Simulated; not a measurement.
# SnBaGaH, r2SCAN: a self-consistent calculation at fixed positions

Program: an electronic-structure code (development build), plane waves with its own PAW datasets. The cell is a known structure type with other elements put in, then strained and with its atoms displaced. It was generated, and needn't be a real material.

## Input

Lengths are in Å, energies in eV and positions fractional. Keys for the starting density, mixing and convergence are left out.

```yaml
crystal:
  lattice:
    - [2.183509, 3.839665, 0.068148]
    - [-2.25199, 3.879203, -0.038371]
    - [0.127533, 0.020584, 5.289856]
  atoms:
    - { symbol: Sn, position: [0.342252, 0.305709, 0.449255] }
    - { symbol: Ba, position: [0.996867, 0.028461, 0.981848] }
    - { symbol: Ga, position: [0.663031, 0.676597, 0.558167] }
    - { symbol: H, position: [0.727164, 0.644953, 0.897412] }
kpoints:
  mp_grid: { grid: [5, 5, 4], shift: [0.5, 0.0, 0.0] }
magnetization:
  spin_polarized: false
scf:
  occupations: { method: fermi_dirac }
  lower_state_search: "off"
hamiltonian:
  pseudopotentials: { kind: paw }
  xc: r2scan
basis:
  ecutwfc: 500
```

## Result

- Free energy: -15811.4958 eV per cell, -3952.8740 eV per atom (its zero depends on the PAW datasets)
- Energy extrapolated to zero smearing: -15811.4955 eV per cell
- Valence electrons: 38
- k-points at the start of the run: 51
- Spin: not polarised

Electrons near each atom are the smooth valence density's integral over a sphere (radii in Å: Sn 1.40, Ba 1.40, Ga 1.40, H 0.66). The spheres may overlap, only waves up to 11 Å⁻¹ are summed, and the values aren't ionic charges.

| Atom | Electrons |
|---|---|
| Sn 1 | 12.46 |
| Ba 2 | 7.38 |
| Ga 3 | 12.18 |
| H 4 | 0.67 |

Long-wave Fourier components of the smooth valence density, as the integral over the cell of the density times exp(-iG·r), in electrons:

| h k l | d, Å | Re | Im |
|---|---|---|---|
| 0 0 1 | 5.285 | -14.1 | 1.74 |
| 0 1 0 | 3.873 | -3.62 | -0.40 |
| 1 1 0 | 3.859 | -7.12 | -2.09 |
| 1 0 0 | 3.813 | -5.96 | 1.40 |
| 0 1 -1 | 3.182 | 15.9 | 0.06 |
| 1 0 1 | 3.162 | 7.03 | 0.14 |
| 1 1 1 | 3.129 | 18.0 | -0.18 |
| 1 1 -1 | 3.104 | 7.17 | -0.03 |
| 0 1 1 | 3.069 | 3.92 | -0.84 |
| 1 0 -1 | 3.027 | 17.5 | -0.17 |
| 0 0 2 | 2.643 | 14.8 | -0.13 |
| 1 2 0 | 2.243 | 15.3 | 0.37 |
| 0 1 -2 | 2.223 | -10.1 | -0.58 |
| 1 0 2 | 2.220 | 2.67 | 1.97 |

This state isn't known to be the ground state.
